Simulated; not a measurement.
# Co2N4C2, PBE with spin-orbit coupling: a self-consistent calculation at fixed positions

Program: an electronic-structure code (development build), plane waves with its own PAW datasets. The cell is strained, with displaced atoms. It was generated, and needn't be a real material.

## Input

Lengths are in Å, energies in eV and positions fractional. Keys for the starting density, mixing and convergence are left out.

```yaml
crystal:
  lattice:
    - [1.551101, 2.748676, -0.094973]
    - [-1.714036, 2.842746, 0.001013]
    - [-0.280532, -0.158547, 9.609786]
  atoms:
    - { symbol: Co, position: [0.057639, 0.955795, 0.503063], spin: 3, spin_axis: [-0.02918, -0.01649, 0.99944] }
    - { symbol: Co, position: [0.986298, 0.005623, 0.995609], spin: -3, spin_axis: [-0.02918, -0.01649, 0.99944] }
    - { symbol: "N", position: [0.669342, 0.659565, 0.398974] }
    - { symbol: "N", position: [0.33139, 0.319815, 0.886046] }
    - { symbol: "N", position: [0.677251, 0.614894, 0.122635] }
    - { symbol: "N", position: [0.312243, 0.306298, 0.619982] }
    - { symbol: C, position: [0.653312, 0.669871, 0.258133] }
    - { symbol: C, position: [0.343048, 0.364227, 0.749868] }
kpoints:
  mp_grid: { grid: [7, 6, 2], shift: [0.0, 0.0, 0.5] }
magnetization:
  noncollinear: true
  spin_orbit: true
scf:
  occupations: { method: fermi_dirac }
hamiltonian:
  pseudopotentials: { kind: paw_fr }
  xc: pbe
basis:
  ecutwfc: 420
```

## Result

- Free energy: -12286.7780 eV per cell, -1535.8472 eV per atom (its zero depends on the PAW datasets)
- Energy extrapolated to zero smearing: -12286.6617 eV per cell
- Valence electrons: 62
- k-points at the start of the run: 84
- Spin: spinor wavefunctions
- Total spin moment of the cell: about (0.0, 0.0, 0.0) μB

Electrons near each atom are the smooth valence density's integral over a sphere (radii in Å: Co 1.39, N 1.02, C 1.06). The spheres may overlap, only waves up to 11 Å⁻¹ are summed, and the values aren't ionic charges. The spin moments are the program's own, under a smooth weight round each atom that overlaps its neighbours', so an atom can show some of a neighbour's spin and they needn't add up to the total.

| Atom | Electrons | Spin moment (x, y, z), μB |
|---|---|---|
| Co 1 | 16.58 | 0.92, 1.47, 1.12 |
| Co 2 | 16.40 | -0.91, -1.50, -1.17 |
| N 3 | 5.11 | 0.08, 0.12, 0.09 |
| N 4 | 5.15 | -0.06, -0.11, -0.08 |
| N 5 | 5.10 | -0.04, -0.07, -0.05 |
| N 6 | 5.23 | 0.06, 0.09, 0.07 |
| C 7 | 4.55 | 0.01, 0.01, 0.01 |
| C 8 | 4.80 | 0.00, 0.00, 0.00 |

Long-wave Fourier components of the smooth valence density, as the integral over the cell of the density times exp(-iG·r), in electrons:

| h k l | d, Å | Re | Im |
|---|---|---|---|
| 0 0 1 | 9.593 | -0.49 | 1.01 |
| 0 0 2 | 4.796 | 25.7 | 0.33 |
| 0 0 3 | 3.198 | -0.60 | 1.52 |
| 0 1 0 | 2.889 | 14.9 | 2.02 |
| 0 1 1 | 2.793 | 10.1 | -3.24 |
| 1 1 0 | 2.791 | 16.1 | -1.37 |
| 1 0 0 | 2.743 | 15.3 | -3.36 |
| 0 1 -1 | 2.740 | -9.94 | -5.64 |
| 1 1 -1 | 2.706 | 11.2 | 2.55 |
| 1 0 -1 | 2.686 | -9.60 | 4.42 |
| 1 1 1 | 2.654 | -9.06 | 1.65 |
| 1 0 1 | 2.591 | 10.6 | 5.50 |
| 0 1 2 | 2.513 | 22.8 | 3.39 |
| 1 0 -2 | 2.454 | 23.0 | -2.45 |

This state isn't known to be the ground state.
